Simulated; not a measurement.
# SnRuS4Cu2, PBE: a self-consistent calculation at fixed positions

Program: an electronic-structure code (development build), plane waves with its own PAW datasets. The cell is a known structure type with other elements put in, at an estimated volume. It was generated, and needn't be a real material.

## Input

Lengths are in Å, energies in eV and positions fractional. Keys for the starting density, mixing and convergence are left out.

```yaml
crystal:
  lattice:
    - [0.0, 5.41518, 0.0]
    - [5.41518, 0.0, 0.0]
    - [2.70759, 2.70759, -5.414076]
  atoms:
    - { symbol: Sn, position: [0.5, 0.5, 0.0] }
    - { symbol: Ru, position: [0.0, 0.0, 0.0] }
    - { symbol: S, position: [0.3753, 0.3753, 0.7336] }
    - { symbol: S, position: [0.6247, 0.1089, 0.2664] }
    - { symbol: S, position: [0.8911, 0.8911, 0.7336] }
    - { symbol: S, position: [0.1089, 0.6247, 0.2664] }
    - { symbol: Cu, position: [0.75, 0.25, 0.5] }
    - { symbol: Cu, position: [0.25, 0.75, 0.5] }
kpoints:
  mp_grid: { grid: [4, 4, 4], shift: [0.0, 0.0, 0.0] }
magnetization:
  spin_polarized: false
scf:
  occupations: { method: methfessel_paxton, width: 0.0584 }
  lower_state_search: "off"
hamiltonian:
  pseudopotentials: { kind: paw }
  xc: pbe
basis:
  ecutwfc: 420
```

## Result

- Free energy: -28762.5462 eV per cell, -3595.3183 eV per atom (its zero depends on the PAW datasets)
- Energy extrapolated to zero smearing: -28762.5466 eV per cell
- Valence electrons: 92
- k-points at the start of the run: 13
- Spin: not polarised

Electrons near each atom are the smooth valence density's integral over a sphere (radii in Å: Sn 1.40, Ru 1.40, S 1.32, Cu 1.40). The spheres may overlap, only waves up to 11 Å⁻¹ are summed, and the values aren't ionic charges.

| Atom | Electrons |
|---|---|
| Sn 1 | 12.38 |
| Ru 2 | 15.17 |
| S 3 | 5.49 |
| S 4 | 5.49 |
| S 5 | 5.49 |
| S 6 | 5.49 |
| Cu 7 | 18.77 |
| Cu 8 | 18.77 |

Long-wave Fourier components of the smooth valence density, as its integral over the cell times exp(-iG·r), in electrons:

| h k l | d, Å | Re | Im |
|---|---|---|---|
| 0 0 1 | 5.414 | -11.6 | 0.00 |
| 0 1 0 | 4.843 | 2.66 | 0.00 |
| 0 1 1 | 4.843 | 2.66 | 0.00 |
| 1 0 0 | 4.843 | 2.66 | 0.00 |
| 1 0 1 | 4.843 | 2.66 | 0.00 |
| 1 1 1 | 3.829 | -10.7 | 0.00 |
| 1 -1 0 | 3.829 | -10.7 | 0.00 |
| 1 1 0 | 3.126 | 48.0 | 11.1 |
| 1 1 2 | 3.126 | 48.0 | -11.1 |
| 1 -1 1 | 3.126 | 48.0 | 11.1 |
| 1 -1 -1 | 3.126 | 48.0 | -11.1 |
| 0 1 2 | 3.003 | 1.17 | 0.00 |
| 0 1 -1 | 3.003 | 1.17 | 0.00 |
| 1 0 2 | 3.003 | 1.17 | 0.00 |

This state isn't known to be the ground state.
